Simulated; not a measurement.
# Ru3TmB2, PBE: a self-consistent calculation at fixed positions

Program: an electronic-structure code (development build), plane waves with its own PAW datasets. The cell is strained, with displaced atoms. It was generated, and needn't be a real material.

## Input

Lengths are in Å, energies in eV and positions fractional. Keys for the starting density, mixing and convergence are left out.

```yaml
crystal:
  lattice:
    - [2.533977, 4.8491, 0.083945]
    - [-2.862764, 5.038926, 0.12012]
    - [-0.019952, 0.064982, 2.996832]
  atoms:
    - { symbol: Ru, position: [0.504357, 0.497257, 0.502439] }
    - { symbol: Ru, position: [0.506677, 0.003319, 0.481564] }
    - { symbol: Ru, position: [0.998462, 0.503096, 0.488192] }
    - { symbol: Tm, position: [0.988803, 0.014648, 0.003739] }
    - { symbol: B, position: [0.33007, 0.341139, 0.982596] }
    - { symbol: B, position: [0.670726, 0.666533, 0.982633] }
kpoints:
  mp_grid: { grid: [4, 4, 6], shift: [0.0, 0.5, 0.5] }
magnetization:
  spin_polarized: false
scf:
  occupations: { method: fermi_dirac, width: 0.0126 }
  lower_state_search: "off"
hamiltonian:
  pseudopotentials: { kind: paw }
  xc: pbe
basis:
  ecutwfc: 420
```

## Result

- Free energy: -30861.0013 eV per cell, -5143.5002 eV per atom (its zero depends on the PAW datasets)
- Energy extrapolated to zero smearing: -30860.9965 eV per cell
- Valence electrons: 77
- k-points at the start of the run: 48
- Spin: not polarised

Electrons near each atom are the smooth valence density's integral over a sphere (radii in Å: Ru 1.40, Tm 1.40, B 1.15). The spheres may overlap, only waves up to 11 Å⁻¹ are summed, and the values aren't ionic charges.

| Atom | Electrons |
|---|---|
| Ru 1 | 15.42 |
| Ru 2 | 15.42 |
| Ru 3 | 15.61 |
| Tm 4 | 20.95 |
| B 5 | 3.17 |
| B 6 | 3.14 |

Long-wave Fourier components of the smooth valence density, as its integral over the cell times exp(-iG·r), in electrons:

| h k l | d, Å | Re | Im |
|---|---|---|---|
| 1 1 0 | 4.932 | 4.18 | 0.46 |
| 0 1 0 | 4.869 | 3.98 | -1.98 |
| 1 0 0 | 4.598 | 4.25 | 2.37 |
| 0 0 1 | 2.995 | -10.3 | -1.73 |
| 1 2 0 | 2.895 | 8.46 | -1.45 |
| 2 1 0 | 2.725 | 8.18 | 0.07 |
| 1 -1 0 | 2.694 | 7.98 | 1.97 |
| 1 1 1 | 2.608 | 21.7 | 0.45 |
| 0 1 1 | 2.587 | 21.4 | -2.08 |
| 1 0 1 | 2.521 | 21.1 | 0.11 |
| 0 1 -1 | 2.517 | 21.0 | -0.19 |
| 1 1 -1 | 2.514 | 20.9 | -1.98 |
| 1 0 -1 | 2.498 | 20.8 | 0.58 |
| 2 2 0 | 2.466 | 36.2 | -1.83 |

This state isn't known to be the ground state.
